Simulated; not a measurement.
# Ca3Ga8, r2SCAN: a self-consistent calculation at fixed positions

Program: an electronic-structure code (development build), plane waves with its own PAW datasets. The cell is a known structure type with other elements put in, then strained and with its atoms displaced. It was generated, and needn't be a real material.

## Input

Lengths are in Å, energies in eV and positions fractional. Keys for the starting density, mixing and convergence are left out.

```yaml
crystal:
  lattice:
    - [0.002353, 4.150594, -0.06207]
    - [4.452805, 0.002357, 0.025016]
    - [2.153915, 2.2595, -12.730639]
  atoms:
    - { symbol: Ca, position: [0.022079, 0.00936, 0.014492] }
    - { symbol: Ga, position: [0.072271, 0.55966, 0.822549] }
    - { symbol: Ga, position: [0.938156, 0.488889, 0.173829] }
    - { symbol: Ca, position: [0.30413, 0.849386, 0.319251] }
    - { symbol: Ca, position: [0.61103, 0.195051, 0.698715] }
    - { symbol: Ga, position: [0.467993, 0.4264, 0.109051] }
    - { symbol: Ga, position: [0.555119, 0.636526, 0.91037] }
    - { symbol: Ga, position: [0.201761, 0.726878, 0.632179] }
    - { symbol: Ga, position: [0.86972, 0.346531, 0.369007] }
    - { symbol: Ga, position: [0.223279, 0.240336, 0.522437] }
    - { symbol: Ga, position: [0.824236, 0.747903, 0.48946] }
kpoints:
  mp_grid: { grid: [5, 4, 2], shift: [0.5, 0.0, 0.0] }
magnetization:
  spin_polarized: false
scf:
  occupations: { method: fermi_dirac }
  lower_state_search: "off"
hamiltonian:
  pseudopotentials: { kind: paw }
  xc: r2scan
basis:
  ecutwfc: 500
```

## Result

- Free energy: -35791.0069 eV per cell, -3253.7279 eV per atom (its zero depends on the PAW datasets)
- Energy extrapolated to zero smearing: -35790.9630 eV per cell
- Valence electrons: 134
- k-points at the start of the run: 22
- Spin: not polarised

Electrons near each atom are the smooth valence density's integral over a sphere (radii in Å: Ca 1.40, Ga 1.40). The spheres may overlap, only waves up to 11 Å⁻¹ are summed, and the values aren't ionic charges.

| Atom | Electrons |
|---|---|
| Ca 1 | 8.42 |
| Ga 2 | 12.25 |
| Ga 3 | 12.39 |
| Ca 4 | 8.46 |
| Ca 5 | 8.42 |
| Ga 6 | 12.33 |
| Ga 7 | 12.21 |
| Ga 8 | 12.18 |
| Ga 9 | 12.15 |
| Ga 10 | 12.05 |
| Ga 11 | 12.09 |

Long-wave Fourier components of the smooth valence density, as its integral over the cell times exp(-iG·r), in electrons:

| h k l | d, Å | Re | Im |
|---|---|---|---|
| 0 0 1 | 12.707 | -7.92 | -0.59 |
| 0 0 2 | 6.354 | 10.6 | -3.07 |
| 0 1 0 | 4.394 | -30.9 | 7.05 |
| 0 1 1 | 4.377 | -25.5 | 6.70 |
| 0 0 3 | 4.236 | -11.1 | -1.59 |
| 1 0 1 | 4.114 | -2.35 | -1.50 |
| 1 0 0 | 4.076 | 15.0 | -5.56 |
| 0 1 -1 | 3.960 | -1.26 | -1.57 |
| 0 1 2 | 3.923 | 1.55 | 1.41 |
| 1 0 2 | 3.770 | -12.3 | 5.95 |
| 1 0 -1 | 3.684 | -20.6 | 9.11 |
| 0 1 -2 | 3.368 | 17.7 | 1.95 |
| 0 1 3 | 3.330 | 8.47 | 1.65 |
| 1 0 3 | 3.261 | 2.53 | -6.90 |

This state isn't known to be the ground state.
